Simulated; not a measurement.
# I2Na2O4F3H, PBE: a self-consistent calculation at fixed positions

Program: an electronic-structure code (development build), plane waves with its own PAW datasets. The cell is a crystal's, with a point defect. It was generated, and needn't be a real material.

## Input

Lengths are in Å, energies in eV and positions fractional. Keys for the starting density, mixing and convergence are left out.

```yaml
crystal:
  lattice:
    - [3.495254, 3.531015, -0.074521]
    - [3.596811, -3.627758, 0.074761]
    - [-0.000254, 0.150858, -7.549802]
  atoms:
    - { symbol: I, position: [0.501783, 0.453378, 0.73376] }
    - { symbol: I, position: [0.434126, 0.51494, 0.258689] }
    - { symbol: Na, position: [0.008501, 0.998094, 0.974082] }
    - { symbol: Na, position: [0.010087, 0.055381, 0.506232] }
    - { symbol: O, position: [0.668415, 0.301301, 0.93982] }
    - { symbol: O, position: [0.295672, 0.682428, 0.430713] }
    - { symbol: O, position: [0.341512, 0.68218, 0.081062] }
    - { symbol: O, position: [0.657258, 0.319086, 0.570654] }
    - { symbol: F, position: [0.235054, 0.127198, 0.744087] }
    - { symbol: F, position: [0.723388, 0.805858, 0.273853] }
    - { symbol: H, position: [0.173462, 0.286139, 0.26214] }
    - { symbol: F, position: [0.822433, 0.778004, 0.762661] }
kpoints:
  mp_grid: { grid: [4, 4, 3], shift: [0.5, 0.0, 0.5] }
magnetization:
  spin_polarized: true
scf:
  occupations: { method: cold, width: 0.1323 }
hamiltonian:
  pseudopotentials: { kind: paw }
  xc: pbe
total_charge: -1
basis:
  ecutwfc: 420
```

## Result

- Free energy: -22694.2390 eV per cell, -1891.1866 eV per atom (its zero depends on the PAW datasets)
- Energy extrapolated to zero smearing: -22694.2393 eV per cell
- Valence electrons: 99
- k-points at the start of the run: 24
- Spin: collinear
- Total spin moment of the cell: about -1.0 μB

Electrons near each atom are the smooth valence density's integral over a sphere (radii in Å: I 1.40, Na 1.40, O 0.95, F 0.96, H 0.66). The spheres may overlap, only waves up to 11 Å⁻¹ are summed, and the values aren't ionic charges. The spin moments are the program's own, from other spheres that don't overlap.

| Atom | Electrons | Spin moment, μB |
|---|---|---|
| I 1 | 16.35 | -0.06 |
| I 2 | 16.69 | 0.00 |
| Na 3 | 8.42 | 0.00 |
| Na 4 | 8.37 | 0.00 |
| O 5 | 5.62 | -0.04 |
| O 6 | 5.93 | 0.00 |
| O 7 | 5.89 | 0.00 |
| O 8 | 6.08 | -0.07 |
| F 9 | 6.74 | -0.10 |
| F 10 | 6.73 | 0.00 |
| H 11 | 0.72 | 0.00 |
| F 12 | 6.69 | -0.11 |

Long-wave Fourier components of the smooth valence density, as its integral over the cell times exp(-iG·r), in electrons:

| h k l | d, Å | Re | Im |
|---|---|---|---|
| 0 0 1 | 7.545 | -3.22 | 7.09 |
| 0 1 0 | 5.107 | -12.1 | 1.74 |
| 1 0 0 | 4.967 | -17.5 | -1.50 |
| 0 1 -1 | 4.286 | -14.0 | -3.74 |
| 1 0 1 | 4.205 | -5.75 | 5.58 |
| 0 1 1 | 4.174 | 18.6 | 8.15 |
| 1 0 -1 | 4.095 | 7.88 | -3.10 |
| 0 0 2 | 3.772 | -14.8 | 2.27 |
| 1 -1 0 | 3.576 | 38.1 | 1.22 |
| 1 1 0 | 3.545 | 39.1 | 5.12 |
| 1 -1 1 | 3.284 | 21.3 | 5.53 |
| 1 1 1 | 3.209 | 1.20 | 0.10 |
| 1 1 -1 | 3.208 | -2.26 | 2.41 |
| 1 -1 -1 | 3.182 | -23.9 | -8.91 |

This state isn't known to be the ground state.
